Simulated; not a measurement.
# Ge2O10Li2Ta2, PBEsol: a self-consistent calculation at fixed positions

Program: an electronic-structure code (development build), plane waves with its own PAW datasets. The cell is a slab in vacuum. It was generated, and needn't be a real material.

## Input

Lengths are in Å, energies in eV and positions fractional. Keys for the starting density, mixing and convergence are left out.

```yaml
crystal:
  lattice:
    - [7.332451, 0.0, 0.0]
    - [1.721912, 12.58759, 0.0]
    - [0.0, 0.0, 18.49490241]
  atoms:
    - { symbol: Ge, position: [0.765484, 0.412213, 0.4595861] }
    - { symbol: Ge, position: [0.378259, 0.970142, 0.5404139] }
    - { symbol: O, position: [0.734208, 0.529823, 0.51166069] }
    - { symbol: O, position: [0.910811, 0.855627, 0.4870303] }
    - { symbol: O, position: [0.415107, 0.853258, 0.48800624] }
    - { symbol: O, position: [0.233881, 0.528614, 0.50957678] }
    - { symbol: O, position: [0.97371, 0.335914, 0.47668949] }
    - { symbol: O, position: [0.600975, 0.336218, 0.47237839] }
    - { symbol: O, position: [0.172416, 0.041897, 0.52361057] }
    - { symbol: O, position: [0.544893, 0.045969, 0.52591952] }
    - { symbol: O, position: [0.311106, 0.234165, 0.49241937] }
    - { symbol: O, position: [0.834508, 0.149411, 0.5069115] }
    - { symbol: Li, position: [0.27706, 0.373804, 0.46642296] }
    - { symbol: Li, position: [0.865062, 0.011484, 0.5330767] }
    - { symbol: Ta, position: [0.077165, 0.189646, 0.50097782] }
    - { symbol: Ta, position: [0.574689, 0.191339, 0.4993665] }
kpoints:
  mp_grid: { grid: [3, 2, 1], shift: [0.5, 0.5, 0.0] }
magnetization:
  spin_polarized: false
scf:
  occupations: { method: fermi_dirac, width: 0.0179 }
  lower_state_search: "off"
hamiltonian:
  pseudopotentials: { kind: paw }
  xc: pbesol
efield:
  axis: 3
  dipole_correction: true
basis:
  ecutwfc: 420
```

## Result

- Free energy: -34119.1897 eV per cell, -2132.4494 eV per atom (its zero depends on the PAW datasets)
- Energy extrapolated to zero smearing: -34119.1462 eV per cell
- Valence electrons: 120
- k-points at the start of the run: 3
- Spin: not polarised

Electrons near each atom are the smooth valence density's integral over a sphere (radii in Å: Ge 1.40, O 0.95, Li 1.40, Ta 1.40). The spheres may overlap, only waves up to 11 Å⁻¹ are summed, and the values aren't ionic charges.

| Atom | Electrons |
|---|---|
| Ge 1 | 14.64 |
| Ge 2 | 14.73 |
| O 3 | 5.43 |
| O 4 | 5.18 |
| O 5 | 5.44 |
| O 6 | 5.19 |
| O 7 | 5.78 |
| O 8 | 5.85 |
| O 9 | 5.82 |
| O 10 | 5.83 |
| O 11 | 5.85 |
| O 12 | 5.85 |
| Li 13 | 3.14 |
| Li 14 | 3.18 |
| Ta 15 | 11.78 |
| Ta 16 | 11.73 |

Long-wave Fourier components of the smooth valence density, as its integral over the cell times exp(-iG·r), in electrons:

| h k l | d, Å | Re | Im |
|---|---|---|---|
| 0 0 1 | 18.495 | -117 | -0.20 |
| 0 1 0 | 12.588 | 16.3 | -41.5 |
| 0 1 1 | 10.406 | -19.1 | 48.8 |
| 0 1 -1 | 10.406 | -12.7 | 32.2 |
| 0 0 2 | 9.248 | 109 | 0.39 |
| 0 1 2 | 7.452 | 20.8 | -53.4 |
| 0 1 -2 | 7.452 | 8.81 | -22.1 |
| 1 0 0 | 7.265 | -7.79 | 3.70 |
| 1 0 1 | 6.762 | 12.6 | -5.91 |
| 1 0 -1 | 6.762 | 2.29 | -1.15 |
| 1 1 0 | 6.697 | -1.77 | -21.0 |
| 1 1 1 | 6.297 | 1.70 | 16.9 |
| 1 1 -1 | 6.297 | 1.71 | 23.3 |
| 0 2 0 | 6.294 | 8.39 | 7.43 |

This state isn't known to be the ground state.
